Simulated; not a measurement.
# La2Sn2Cd2, r2SCAN: a self-consistent calculation at fixed positions

Program: an electronic-structure code (development build), plane waves with its own PAW datasets. The cell is a known structure type with other elements put in, at an estimated volume, with no exact symmetry. It was generated, and needn't be a real material.

## Input

Lengths are in Å, energies in eV and positions fractional. Keys for the starting density, mixing and convergence are left out.

```yaml
crystal:
  lattice:
    - [-0.00396113, 4.65706941, 0.00481038]
    - [4.65911873, -0.00396113, -0.00250225]
    - [2.33185739, 2.31832908, -7.96151076]
  atoms:
    - { symbol: La, position: [0.95395, 0.919975, 0.042175] }
    - { symbol: La, position: [0.744909, 0.281334, 0.478579] }
    - { symbol: Sn, position: [0.418386, 0.348535, 0.205431] }
    - { symbol: Sn, position: [0.146946, 0.672499, 0.676351] }
    - { symbol: Cd, position: [0.571548, 0.645642, 0.86227] }
    - { symbol: Cd, position: [0.332373, 0.789094, 0.339684] }
kpoints:
  mp_grid: { grid: [4, 4, 3], shift: [0.5, 0.5, 0.0] }
magnetization:
  spin_polarized: false
scf:
  occupations: { method: fermi_dirac }
  lower_state_search: "off"
hamiltonian:
  pseudopotentials: { kind: paw }
  xc: r2scan
basis:
  ecutwfc: 500
```

## Result

- Free energy: -41145.7629 eV per cell, -6857.6272 eV per atom (its zero depends on the PAW datasets)
- Energy extrapolated to zero smearing: -41145.7079 eV per cell
- Valence electrons: 90
- k-points at the start of the run: 24
- Spin: not polarised

Electrons near each atom are the smooth valence density's integral over a sphere (radii in Å: La 1.40, Sn 1.40, Cd 1.40). The spheres may overlap, only waves up to 11 Å⁻¹ are summed, and the values aren't ionic charges.

| Atom | Electrons |
|---|---|
| La 1 | 8.14 |
| La 2 | 8.15 |
| Sn 3 | 12.56 |
| Sn 4 | 12.34 |
| Cd 5 | 18.89 |
| Cd 6 | 19.11 |

Long-wave Fourier components of the smooth valence density, as its integral over the cell times exp(-iG·r), in electrons:

| h k l | d, Å | Re | Im |
|---|---|---|---|
| 0 0 1 | 7.963 | -0.29 | -6.08 |
| 0 1 1 | 4.473 | -14.6 | -8.08 |
| 1 0 0 | 4.472 | -19.8 | -12.5 |
| 0 1 0 | 4.470 | -12.8 | 26.5 |
| 1 0 1 | 4.467 | -18.0 | 18.7 |
| 0 0 2 | 3.981 | -13.3 | 15.0 |
| 1 0 -1 | 3.504 | 7.63 | 1.95 |
| 0 1 2 | 3.503 | -9.70 | -10.9 |
| 0 1 -1 | 3.500 | 9.22 | 10.9 |
| 1 0 2 | 3.497 | 8.92 | -3.64 |
| 1 -1 0 | 3.297 | -1.67 | 3.10 |
| 1 1 1 | 3.291 | -2.07 | -6.60 |
| 1 -1 -1 | 3.048 | 32.4 | -3.59 |
| 1 -1 1 | 3.043 | 24.1 | 6.99 |

This state isn't known to be the ground state.
